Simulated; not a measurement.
# O4Te4In4, PBE: a self-consistent calculation at fixed positions

Program: an electronic-structure code (development build), plane waves with its own PAW datasets. The cell is a known structure type with other elements put in, at an estimated volume. It was generated, and needn't be a real material.

## Input

Lengths are in Å, energies in eV and positions fractional. Keys for the starting density, mixing and convergence are left out.

```yaml
crystal:
  lattice:
    - [-4.828095, 0.0, 4.067132]
    - [4.828095, 0.0, 4.067132]
    - [0.0, 5.885468, 4.067132]
  atoms:
    - { symbol: O, position: [0.7382, 0.9882, 0.5236] }
    - { symbol: O, position: [0.0118, 0.2618, 0.9764] }
    - { symbol: O, position: [0.2618, 0.0118, 0.4764] }
    - { symbol: O, position: [0.9882, 0.7382, 0.0236] }
    - { symbol: Te, position: [0.5, 0.5, 0.0] }
    - { symbol: Te, position: [0.0, 0.5, 0.5] }
    - { symbol: Te, position: [0.5, 0.5, 0.5] }
    - { symbol: Te, position: [0.5, 0.0, 0.0] }
    - { symbol: In, position: [0.6742, 0.3258, 0.25] }
    - { symbol: In, position: [0.0758, 0.9242, 0.25] }
    - { symbol: In, position: [0.3258, 0.6742, 0.75] }
    - { symbol: In, position: [0.9242, 0.0758, 0.75] }
kpoints:
  mp_grid: { grid: [3, 3, 3], shift: [0.0, 0.0, 0.5] }
magnetization:
  spin_polarized: false
scf:
  occupations: { method: fermi_dirac, width: 0.0283 }
  lower_state_search: "off"
hamiltonian:
  pseudopotentials: { kind: paw }
  xc: pbe
basis:
  ecutwfc: 420
```

## Result

- Free energy: -52568.0326 eV per cell, -4380.6694 eV per atom (its zero depends on the PAW datasets)
- Energy extrapolated to zero smearing: -52568.0234 eV per cell
- Valence electrons: 140
- k-points at the start of the run: 8
- Spin: not polarised

Electrons near each atom are the smooth valence density's integral over a sphere (radii in Å: O 0.95, Te 1.40, In 1.40). The spheres may overlap, only waves up to 11 Å⁻¹ are summed, and the values aren't ionic charges.

| Atom | Electrons |
|---|---|
| O 1 | 5.46 |
| O 2 | 5.46 |
| O 3 | 5.46 |
| O 4 | 5.46 |
| Te 5 | 14.34 |
| Te 6 | 14.34 |
| Te 7 | 14.34 |
| Te 8 | 14.34 |
| In 9 | 11.57 |
| In 10 | 11.57 |
| In 11 | 11.57 |
| In 12 | 11.57 |

Long-wave Fourier components of the smooth valence density, as its integral over the cell times exp(-iG·r), in electrons:

| h k l | d, Å | Re | Im |
|---|---|---|---|
| 0 1 0 | 5.500 | -7.12 | 0.00 |
| 0 1 1 | 5.500 | 7.12 | 0.00 |
| 1 0 0 | 5.500 | -7.12 | 0.00 |
| 1 0 1 | 5.500 | -7.12 | 0.00 |
| 1 -1 1 | 3.733 | -31.7 | 0.00 |
| 1 -1 -1 | 3.733 | 31.7 | 0.00 |
| 1 1 0 | 3.346 | 29.8 | 0.00 |
| 1 1 2 | 3.346 | -29.8 | 0.00 |
| 0 1 2 | 3.319 | -15.8 | 0.00 |
| 0 1 -1 | 3.319 | 15.8 | 0.00 |
| 1 0 2 | 3.319 | -15.8 | 0.00 |
| 1 0 -1 | 3.319 | -15.8 | 0.00 |
| 0 2 1 | 3.111 | 7.19 | 0.00 |
| 2 0 1 | 3.111 | -7.19 | 0.00 |

This state isn't known to be the ground state.
